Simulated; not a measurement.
# Ni2Ca2Sb4, a composed functional: a self-consistent calculation at fixed positions

Program: an electronic-structure code (development build), plane waves with its own PAW datasets. The cell is a known structure type with other elements put in, then strained and with its atoms displaced. It was generated, and needn't be a real material.

## Input

Lengths are in Å, energies in eV and positions fractional. Keys for the starting density, mixing and convergence are left out.

```yaml
crystal:
  lattice:
    - [4.40439, 0.125995, 0.01369]
    - [2.050728, -5.253179, -0.006242]
    - [-0.022958, -0.018256, -7.749188]
  atoms:
    - { symbol: Ni, position: [0.754031, 0.461394, 0.753485] }
    - { symbol: Ni, position: [0.221371, 0.583344, 0.229289] }
    - { symbol: Ca, position: [0.072552, 0.84056, 0.744139] }
    - { symbol: Ca, position: [0.934109, 0.126682, 0.239748] }
    - { symbol: Sb, position: [0.334817, 0.277131, 0.934269] }
    - { symbol: Sb, position: [0.676761, 0.721945, 0.44931] }
    - { symbol: Sb, position: [0.612421, 0.699435, 0.063308] }
    - { symbol: Sb, position: [0.354748, 0.301618, 0.547649] }
kpoints:
  mp_grid: { grid: [4, 4, 3], shift: [0.5, 0.5, 0.0] }
magnetization:
  spin_polarized: false
scf:
  occupations: { method: cold, width: 0.0251 }
  lower_state_search: "off"
hamiltonian:
  pseudopotentials: { kind: paw }
  xc: { exchange: r2scan, correlation: pbesol }
basis:
  ecutwfc: 500
```

## Result

- Free energy: -41385.5745 eV per cell, -5173.1968 eV per atom (its zero depends on the PAW datasets)
- Energy extrapolated to zero smearing: -41385.5744 eV per cell
- Valence electrons: 116
- k-points at the start of the run: 24
- Spin: not polarised

Electrons near each atom are the smooth valence density's integral over a sphere (radii in Å: Ni 1.38, Ca 1.40, Sb 1.40). The spheres may overlap, only waves up to 11 Å⁻¹ are summed, and the values aren't ionic charges.

| Atom | Electrons |
|---|---|
| Ni 1 | 17.56 |
| Ni 2 | 17.62 |
| Ca 3 | 8.44 |
| Ca 4 | 8.42 |
| Sb 5 | 13.12 |
| Sb 6 | 13.14 |
| Sb 7 | 13.22 |
| Sb 8 | 13.12 |

Long-wave Fourier components of the smooth valence density, as its integral over the cell times exp(-iG·r), in electrons:

| h k l | d, Å | Re | Im |
|---|---|---|---|
| 0 0 1 | 7.749 | 1.94 | 0.11 |
| 0 1 0 | 5.310 | -32.3 | 5.31 |
| 0 1 1 | 4.389 | 14.1 | -3.02 |
| 0 1 -1 | 4.371 | -17.3 | 2.51 |
| 1 0 0 | 4.149 | -9.96 | -1.23 |
| 1 1 0 | 3.985 | -6.56 | 0.04 |
| 0 0 2 | 3.874 | -11.1 | -4.07 |
| 1 0 -1 | 3.669 | 11.4 | -2.38 |
| 1 0 1 | 3.646 | -13.7 | -6.10 |
| 1 1 -1 | 3.549 | -8.55 | -0.80 |
| 1 1 1 | 3.538 | 15.3 | -6.71 |
| 0 1 2 | 3.137 | 15.8 | -0.77 |
| 0 1 -2 | 3.123 | 7.01 | -7.54 |
| 1 0 -2 | 2.842 | -24.1 | -1.46 |

This state isn't known to be the ground state.
